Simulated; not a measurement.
# HgTiO3, HSE06: a self-consistent calculation at fixed positions

Program: an electronic-structure code (development build), plane waves with its own PAW datasets. The cell is a known structure type with other elements put in, at an estimated volume. It was generated, and needn't be a real material.

## Input

Lengths are in Å, energies in eV and positions fractional. Keys for the starting density, mixing and convergence are left out.

```yaml
crystal:
  lattice:
    - [3.852593, 0.0, 0.0]
    - [0.0, 3.852593, 0.0]
    - [0.0, 0.0, 4.117403]
  atoms:
    - { symbol: Hg, position: [0.0, 0.0, 0.0] }
    - { symbol: Ti, position: [0.5, 0.5, 0.541], spin: 1.0 }
    - { symbol: O, position: [0.5, 0.5, 0.1148] }
    - { symbol: O, position: [0.5, 0.0, 0.6208] }
    - { symbol: O, position: [0.0, 0.5, 0.6208] }
kpoints:
  mp_grid: { grid: [3, 3, 3], shift: [0, 0, 0] }
magnetization:
  spin_polarized: true
scf:
  occupations: { method: fermi_dirac, width: 0.0493 }
hamiltonian:
  pseudopotentials: { kind: paw }
  xc: hse06
basis:
  ecutwfc: 420
```

## Result

The hybrid ran on the mesh above. Its free energy and density were then corrected to a 5×5×5 mesh, by adding the change that a PBE run showed between the two meshes.

- Free energy: -18018.7169 eV per cell, -3603.7434 eV per atom (its zero depends on the PAW datasets)
- Valence electrons: 50
- k-points at the start of the run: 6
- Spin: collinear, with every site's spin moment under 0.01 μB

Electrons near each atom are the smooth valence density's integral over a sphere (radii in Å: Hg 1.40, Ti 1.40, O 0.95). The spheres may overlap, only waves up to 11 Å⁻¹ are summed, and the values aren't ionic charges.

| Atom | Electrons |
|---|---|
| Hg 1 | 18.20 |
| Ti 2 | 12.11 |
| O 3 | 5.71 |
| O 4 | 5.74 |
| O 5 | 5.74 |

Long-wave Fourier components of the smooth valence density, as its integral over the cell times exp(-iG·r), in electrons:

| h k l | d, Å | Re | Im |
|---|---|---|---|
| 0 0 1 | 4.117 | 3.08 | 5.99 |
| 0 1 0 | 3.853 | 1.19 | 0.00 |
| 1 0 0 | 3.853 | 1.19 | 0.00 |
| 0 1 1 | 2.813 | 15.1 | 1.20 |
| 0 1 -1 | 2.813 | 15.1 | -1.20 |
| 1 0 1 | 2.813 | 15.1 | 1.20 |
| 1 0 -1 | 2.813 | 15.1 | -1.20 |
| 1 1 0 | 2.724 | 13.7 | 0.00 |
| 1 -1 0 | 2.724 | 13.7 | 0.00 |
| 1 1 1 | 2.272 | 11.9 | -5.87 |
| 1 1 -1 | 2.272 | 11.9 | 5.87 |
| 1 -1 1 | 2.272 | 11.9 | -5.87 |
| 1 -1 -1 | 2.272 | 11.9 | 5.87 |
| 0 0 2 | 2.059 | 13.2 | -11.9 |

This state isn't known to be the ground state. A hybrid can settle in a wrong state on a partly filled d or f shell, so these values are doubtful.
